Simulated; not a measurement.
# FeF3, a composed functional: a self-consistent calculation at fixed positions

Program: an electronic-structure code (development build), plane waves with its own PAW datasets. The system is an isolated atom, molecule or cluster in a periodic box.

## Input

Lengths are in Å, energies in eV and positions fractional. Keys for the starting density, mixing and convergence are left out.

```yaml
crystal:
  lattice:
    - [12.707943, 0.0, 0.0]
    - [0.0, 12.707943, 0.0]
    - [0.0, 0.0, 12.707943]
  atoms:
    - { symbol: Fe, position: [0.5, 0.5, 0.5] }
    - { symbol: F, position: [0.641292017, 0.5, 0.5] }
    - { symbol: F, position: [0.429353992, 0.622362476, 0.5] }
    - { symbol: F, position: [0.429353992, 0.377637524, 0.5] }
kpoints:
  mp_grid: { grid: [1, 1, 1], shift: [0.0, 0.0, 0.0] }
magnetization:
  spin_polarized: false
scf:
  occupations: { method: gaussian, width: 0.0605 }
  lower_state_search: "off"
hamiltonian:
  pseudopotentials: { kind: paw }
  xc: { exchange: { rpw86: 0.59, pbe: 0.41 }, correlation: pbe }
total_charge: 1
basis:
  ecutwfc: 420
```

## Result

- Free energy: -6919.1628 eV per cell, -1729.7907 eV per atom (its zero depends on the PAW datasets)
- Energy extrapolated to zero smearing: -6919.1166 eV per cell
- Valence electrons: 36
- k-points at the start of the run: 1
- Spin: not polarised

Electrons near each atom are the smooth valence density's integral over a sphere (radii in Å: Fe 1.40, F 0.96). The spheres may overlap, only waves up to 11 Å⁻¹ are summed, and the values aren't ionic charges.

| Atom | Electrons |
|---|---|
| Fe 1 | 15.99 |
| F 2 | 6.48 |
| F 3 | 6.48 |
| F 4 | 6.48 |

Long-wave Fourier components of the smooth valence density, as its integral over the cell times exp(-iG·r), in electrons:

| h k l | d, Å | Re | Im |
|---|---|---|---|
| 0 0 1 | 12.708 | -35.4 | 0.00 |
| 0 1 0 | 12.708 | -31.5 | 0.00 |
| 1 0 0 | 12.708 | -31.5 | -0.57 |
| 0 1 1 | 8.986 | 31.0 | 0.00 |
| 0 1 -1 | 8.986 | 31.0 | 0.00 |
| 1 0 1 | 8.986 | 31.0 | 0.56 |
| 1 0 -1 | 8.986 | 31.0 | 0.56 |
| 1 1 0 | 8.986 | 27.5 | -1.07 |
| 1 -1 0 | 8.986 | 27.5 | -1.07 |
| 1 1 1 | 7.337 | -27.1 | 1.05 |
| 1 1 -1 | 7.337 | -27.1 | 1.05 |
| 1 -1 1 | 7.337 | -27.1 | 1.05 |
| 1 -1 -1 | 7.337 | -27.1 | 1.05 |
| 0 0 2 | 6.354 | 33.6 | 0.00 |

This state isn't known to be the ground state.
